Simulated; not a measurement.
# ZnLu, PBE: a self-consistent calculation at fixed positions

Program: an electronic-structure code (development build), plane waves with its own PAW datasets. The system is an isolated atom, molecule or cluster in a periodic box.

## Input

Lengths are in Å, energies in eV and positions fractional. Keys for the starting density, mixing and convergence are left out.

```yaml
crystal:
  lattice:
    - [12.21402, 0.0, 0.0]
    - [0.0, 11.413517, 0.0]
    - [0.0, 0.0, 13.294426]
  atoms:
    - { symbol: Zn, position: [0.654229, 0.076233, 0.249011] }
    - { symbol: Lu, position: [0.55646, 0.962553, 0.456163] }
kpoints:
  mp_grid: { grid: [1, 1, 1], shift: [0.0, 0.0, 0.0] }
magnetization:
  spin_polarized: false
scf:
  occupations: { method: fermi_dirac }
  lower_state_search: "off"
hamiltonian:
  pseudopotentials: { kind: paw }
  xc: pbe
basis:
  ecutwfc: 420
```

## Result

- Free energy: -18046.5619 eV per cell, -9023.2809 eV per atom (its zero depends on the PAW datasets)
- Energy extrapolated to zero smearing: -18046.4170 eV per cell
- Valence electrons: 37
- k-points at the start of the run: 1
- Spin: not polarised

Electrons near each atom are the smooth valence density's integral over a sphere (radii in Å: Zn 1.40, Lu 1.40). The spheres may overlap, only waves up to 11 Å⁻¹ are summed, and the values aren't ionic charges.

| Atom | Electrons |
|---|---|
| Zn 1 | 10.85 |
| Lu 2 | 22.65 |

Long-wave Fourier components of the smooth valence density, as its integral over the cell times exp(-iG·r), in electrons:

| h k l | d, Å | Re | Im |
|---|---|---|---|
| 0 0 1 | 13.294 | -23.3 | -18.4 |
| 1 0 0 | 12.214 | -29.3 | 18.1 |
| 0 1 0 | 11.414 | 33.7 | 0.21 |
| 1 0 1 | 8.994 | 32.8 | 4.69 |
| 1 0 -1 | 8.994 | 9.48 | -20.3 |
| 0 1 1 | 8.660 | -25.6 | -21.6 |
| 0 1 -1 | 8.660 | -18.1 | 11.1 |
| 1 1 0 | 8.339 | -24.5 | 14.1 |
| 1 -1 0 | 8.339 | -29.4 | 18.3 |
| 1 1 1 | 7.064 | 33.5 | 4.96 |
| 1 1 -1 | 7.064 | 9.92 | -10.1 |
| 1 -1 1 | 7.064 | 26.8 | 2.81 |
| 1 -1 -1 | 7.064 | 9.47 | -27.1 |
| 0 0 2 | 6.647 | 8.14 | 11.7 |

This state isn't known to be the ground state.
